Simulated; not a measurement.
# ScRh, r2SCAN0: a self-consistent calculation at fixed positions

Program: an electronic-structure code (development build), plane waves with its own PAW datasets. The cell matches entry 2310892 of the Crystallography Open Database, at 0.986 times its volume per atom.

## Input

Lengths are in Å, energies in eV and positions fractional. Keys for the starting density, mixing and convergence are left out.

```yaml
crystal:
  lattice:
    - [3.18839834, 0.0, 0.0]
    - [0.0, 3.18839834, 0.0]
    - [0.0, 0.0, 3.18839834]
  atoms:
    - { symbol: Sc, position: [0.5, 0.5, 0.5] }
    - { symbol: Rh, position: [0.0, 0.0, 0.0], spin: 1.0 }
kpoints:
  mp_grid: { grid: [3, 3, 3], shift: [0, 0, 0] }
magnetization:
  spin_polarized: true
scf:
  occupations: { method: fermi_dirac, width: 0.1006 }
hamiltonian:
  pseudopotentials: { kind: paw }
  xc: r2scan0
basis:
  ecutwfc: 500
```

## Result

The hybrid ran on the mesh above. Its free energy and density were then corrected to a 6×6×6 mesh, by adding the change that an r2SCAN run showed between the two meshes.

- Free energy: -8556.1095 eV per cell, -4278.0547 eV per atom (its zero depends on the PAW datasets)
- Valence electrons: 28
- k-points at the start of the run: 4
- Spin: collinear, with every site's spin moment under 0.01 μB

Electrons near each atom are the smooth valence density's integral over a sphere (radii in Å: Sc 1.40, Rh 1.40). The spheres may overlap, only waves up to 11 Å⁻¹ are summed, and the values aren't ionic charges.

| Atom | Electrons |
|---|---|
| Sc 1 | 9.68 |
| Rh 2 | 16.41 |

Long-wave Fourier components of the smooth valence density, as its integral over the cell times exp(-iG·r), in electrons:

| h k l | d, Å | Re | Im |
|---|---|---|---|
| 0 0 1 | 3.188 | 4.72 | 0.00 |
| 0 1 0 | 3.188 | 4.72 | 0.00 |
| 1 0 0 | 3.188 | 4.72 | 0.00 |
| 0 1 1 | 2.255 | 12.5 | 0.00 |
| 0 1 -1 | 2.255 | 12.5 | 0.00 |
| 1 0 1 | 2.255 | 12.5 | 0.00 |
| 1 0 -1 | 2.255 | 12.5 | 0.00 |
| 1 1 0 | 2.255 | 12.5 | 0.00 |
| 1 -1 0 | 2.255 | 12.5 | 0.00 |
| 1 1 1 | 1.841 | 2.15 | 0.00 |
| 1 1 -1 | 1.841 | 2.15 | 0.00 |
| 1 -1 1 | 1.841 | 2.15 | 0.00 |
| 1 -1 -1 | 1.841 | 2.15 | 0.00 |
| 0 0 2 | 1.594 | 7.03 | 0.00 |

This state isn't known to be the ground state.
